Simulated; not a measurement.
# AsCd, r2SCAN: a self-consistent calculation at fixed positions

Program: an electronic-structure code (development build), plane waves with its own PAW datasets. The cell is a known structure type with other elements put in, at an estimated volume, with no exact symmetry. It was generated, and needn't be a real material.

## Input

Lengths are in Å, energies in eV and positions fractional. Keys for the starting density, mixing and convergence are left out.

```yaml
crystal:
  lattice:
    - [-0.05292893, 2.6159364, 2.81525467]
    - [2.6795997, -0.02390345, 2.78622919]
    - [2.7007792, 2.60808942, -0.04508196]
  atoms:
    - { symbol: As, position: [0.564065, 0.457476, 0.471924] }
    - { symbol: Cd, position: [0.047414, 0.976812, 0.992805] }
kpoints:
  mp_grid: { grid: [6, 6, 6], shift: [0.5, 0.0, 0.5] }
magnetization:
  spin_polarized: false
scf:
  occupations: { method: gaussian, width: 0.1196 }
  lower_state_search: "off"
hamiltonian:
  pseudopotentials: { kind: paw }
  xc: r2scan
basis:
  ecutwfc: 500
```

## Result

- Free energy: -13132.4529 eV per cell, -6566.2265 eV per atom (its zero depends on the PAW datasets)
- Energy extrapolated to zero smearing: -13132.4498 eV per cell
- Valence electrons: 35
- k-points at the start of the run: 108
- Spin: not polarised

Electrons near each atom are the smooth valence density's integral over a sphere (radii in Å: As 1.40, Cd 1.40). The spheres may overlap, only waves up to 11 Å⁻¹ are summed, and the values aren't ionic charges.

| Atom | Electrons |
|---|---|
| As 1 | 14.13 |
| Cd 2 | 18.86 |

Long-wave Fourier components of the smooth valence density, as its integral over the cell times exp(-iG·r), in electrons:

| h k l | d, Å | Re | Im |
|---|---|---|---|
| 1 0 0 | 3.172 | 3.72 | 0.00 |
| 0 0 1 | 3.158 | 3.63 | -1.20 |
| 0 1 0 | 3.130 | 3.69 | -0.73 |
| 1 1 1 | 3.092 | 3.37 | -1.89 |
| 1 1 0 | 2.822 | 22.3 | -3.25 |
| 0 1 1 | 2.716 | 20.7 | 6.38 |
| 1 0 1 | 2.624 | 20.7 | -5.09 |
| 1 0 -1 | 1.984 | 14.5 | -6.94 |
| 1 2 1 | 1.931 | 15.4 | 2.42 |
| 0 1 -1 | 1.928 | 15.6 | 1.51 |
| 2 1 1 | 1.916 | 14.4 | -5.85 |
| 1 -1 0 | 1.898 | 13.1 | -7.88 |
| 1 1 2 | 1.876 | 15.0 | 0.91 |
| 1 1 -1 | 1.698 | 1.56 | 0.39 |

This state isn't known to be the ground state.
